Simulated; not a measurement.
# SnTiPt, r2SCAN: a self-consistent calculation at fixed positions

Program: an electronic-structure code (development build), plane waves with its own PAW datasets. The cell is a slab in vacuum. It was generated, and needn't be a real material.

## Input

Lengths are in Å, energies in eV and positions fractional. Keys for the starting density, mixing and convergence are left out.

```yaml
crystal:
  lattice:
    - [4.359291, 0.0, 0.0]
    - [2.179172, -3.523481, 0.0]
    - [0.0, 0.0, 18.87766591]
  atoms:
    - { symbol: Sn, position: [0.726097, 0.771144, 0.54973247] }
    - { symbol: Ti, position: [0.120073, 0.056084, 0.45026753] }
    - { symbol: Pt, position: [0.42374, 0.433065, 0.50474723] }
kpoints:
  mp_grid: { grid: [5, 5, 1], shift: [0.0, 0.5, 0.0] }
magnetization:
  spin_polarized: false
scf:
  occupations: { method: fermi_dirac }
  lower_state_search: "off"
hamiltonian:
  pseudopotentials: { kind: paw }
  xc: r2scan
efield:
  axis: 3
  dipole_correction: true
basis:
  ecutwfc: 500
```

## Result

- Free energy: -21078.9649 eV per cell, -7026.3216 eV per atom (its zero depends on the PAW datasets)
- Energy extrapolated to zero smearing: -21078.9309 eV per cell
- Valence electrons: 44
- k-points at the start of the run: 13
- Spin: not polarised

Electrons near each atom are the smooth valence density's integral over a sphere (radii in Å: Sn 1.40, Ti 1.40, Pt 1.40). The spheres may overlap, only waves up to 11 Å⁻¹ are summed, and the values aren't ionic charges.

| Atom | Electrons |
|---|---|
| Sn 1 | 12.44 |
| Ti 2 | 10.73 |
| Pt 3 | 17.30 |

Long-wave Fourier components of the smooth valence density, as the integral over the cell of the density times exp(-iG·r), in electrons:

| h k l | d, Å | Re | Im |
|---|---|---|---|
| 0 0 1 | 18.878 | -42.1 | 1.17 |
| 0 0 2 | 9.439 | 36.8 | -2.15 |
| 0 0 3 | 6.293 | -29.4 | 2.78 |
| 0 0 4 | 4.719 | 21.1 | -3.02 |
| 0 0 5 | 3.776 | -13.2 | 2.94 |
| 1 0 0 | 3.708 | -6.88 | -2.21 |
| 1 1 0 | 3.707 | 2.23 | 2.58 |
| 1 0 1 | 3.638 | 2.62 | -0.15 |
| 1 0 -1 | 3.638 | 11.3 | 4.88 |
| 1 1 1 | 3.638 | -4.88 | -6.59 |
| 1 1 -1 | 3.638 | -0.07 | 0.88 |
| 0 1 0 | 3.523 | -2.68 | 1.25 |
| 0 1 1 | 3.464 | -0.43 | -3.08 |
| 0 1 -1 | 3.464 | 6.43 | 1.20 |

This state isn't known to be the ground state.
